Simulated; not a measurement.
# Ba4V2Mo2O12, PBE +U: a self-consistent calculation at fixed positions

Program: an electronic-structure code (development build), plane waves with its own PAW datasets. The cell is a known structure type with other elements put in, at an estimated volume. It was generated, and needn't be a real material.

## Input

Lengths are in Å, energies in eV and positions fractional. Keys for the starting density, mixing and convergence are left out.

```yaml
crystal:
  lattice:
    - [4.1009952, 8.20199039, 4.1009952]
    - [4.1009952, 0.0, 4.1009952]
    - [-4.1009952, 0.0, 4.1009952]
  atoms:
    - { symbol: Ba, position: [0.25, 0.25, 0.0] }
    - { symbol: Ba, position: [0.75, 0.25, 0.5] }
    - { symbol: Ba, position: [0.25, 0.75, 0.5] }
    - { symbol: Ba, position: [0.75, 0.75, 0.0] }
    - { symbol: V, position: [0.0, 0.0, 0.0], spin: 2.0 }
    - { symbol: V, position: [0.5, 0.0, 0.5], spin: -2.0 }
    - { symbol: Mo, position: [0.0, 0.5, 0.5], spin: 2.0 }
    - { symbol: Mo, position: [0.5, 0.5, 0.0], spin: -2.0 }
    - { symbol: O, position: [0.0, 0.2605, 0.7395] }
    - { symbol: O, position: [0.5, 0.2605, 0.2395] }
    - { symbol: O, position: [0.2605, 0.7395, 0.0] }
    - { symbol: O, position: [0.7605, 0.7395, 0.5] }
    - { symbol: O, position: [0.0, 0.7395, 0.2605] }
    - { symbol: O, position: [0.5, 0.7395, 0.7605] }
    - { symbol: O, position: [0.2395, 0.2605, 0.5] }
    - { symbol: O, position: [0.7395, 0.2605, 0.0] }
    - { symbol: O, position: [0.0, 0.2605, 0.2605] }
    - { symbol: O, position: [0.5, 0.2605, 0.7605] }
    - { symbol: O, position: [0.0, 0.7395, 0.7395] }
    - { symbol: O, position: [0.5, 0.7395, 0.2395] }
kpoints:
  mp_grid: { grid: [3, 4, 3], shift: [0.0, 0.5, 0.5] }
magnetization:
  spin_polarized: true
scf:
  occupations: { method: fermi_dirac }
hamiltonian:
  pseudopotentials: { kind: paw }
  xc: pbe
  hubbard:
    projectors: atomic
    sites:
      - { species: Mo, l: d, u_eff: 0.77 }
      - { species: V, l: d, u_eff: 5.94 }
total_charge: 1
basis:
  ecutwfc: 420
```

## Result

- Free energy: -46366.1400 eV per cell, -2318.3070 eV per atom (its zero depends on the PAW datasets)
- Energy extrapolated to zero smearing: -46366.1322 eV per cell
- Valence electrons: 165
- k-points at the start of the run: 18 (the crystal's symmetry wasn't imposed)
- Spin: collinear
- Total spin moment of the cell: about 0.9 μB

Electrons near each atom are the smooth valence density's integral over a sphere (radii in Å: Ba 1.40, V 1.40, Mo 1.40, O 0.95). The spheres may overlap, only waves up to 11 Å⁻¹ are summed, and the values aren't ionic charges. The spin moments are the program's own, from other spheres that don't overlap.

| Atom | Electrons | Spin moment, μB |
|---|---|---|
| Ba 1 | 7.37 | 0.00 |
| Ba 2 | 7.37 | 0.00 |
| Ba 3 | 7.37 | 0.00 |
| Ba 4 | 7.37 | 0.00 |
| V 5 | 12.17 | 2.14 |
| V 6 | 11.97 | -1.67 |
| Mo 7 | 13.35 | 0.09 |
| Mo 8 | 13.34 | 0.05 |
| O 9 | 5.68 | -0.03 |
| O 10 | 5.68 | 0.03 |
| O 11 | 5.67 | -0.04 |
| O 12 | 5.69 | 0.04 |
| O 13 | 5.68 | -0.03 |
| O 14 | 5.68 | 0.03 |
| O 15 | 5.69 | 0.04 |
| O 16 | 5.67 | -0.04 |
| O 17 | 5.68 | -0.03 |
| O 18 | 5.68 | 0.03 |
| O 19 | 5.68 | -0.03 |
| O 20 | 5.68 | 0.03 |

Long-wave Fourier components of the smooth valence density, as its integral over the cell times exp(-iG·r), in electrons:

| h k l | d, Å | Re | Im |
|---|---|---|---|
| 1 0 0 | 8.202 | 0.15 | 0.00 |
| 1 1 0 | 5.800 | 0.13 | 0.00 |
| 0 0 1 | 5.800 | 0.12 | 0.00 |
| 0 1 0 | 4.735 | -4.38 | 0.00 |
| 1 0 -1 | 4.735 | -4.37 | 0.00 |
| 2 1 0 | 4.735 | -4.38 | 0.00 |
| 1 0 1 | 4.735 | -4.35 | 0.00 |
| 1 1 -1 | 4.101 | 38.3 | 0.00 |
| 1 1 1 | 4.101 | 38.3 | 0.00 |
| 2 0 0 | 4.101 | 38.3 | 0.00 |
| 2 1 -1 | 3.668 | 0.19 | 0.00 |
| 0 1 1 | 3.668 | 0.19 | 0.00 |
| 0 1 -1 | 3.668 | 0.15 | 0.00 |
| 2 1 1 | 3.668 | 0.15 | 0.00 |

This state isn't known to be the ground state.
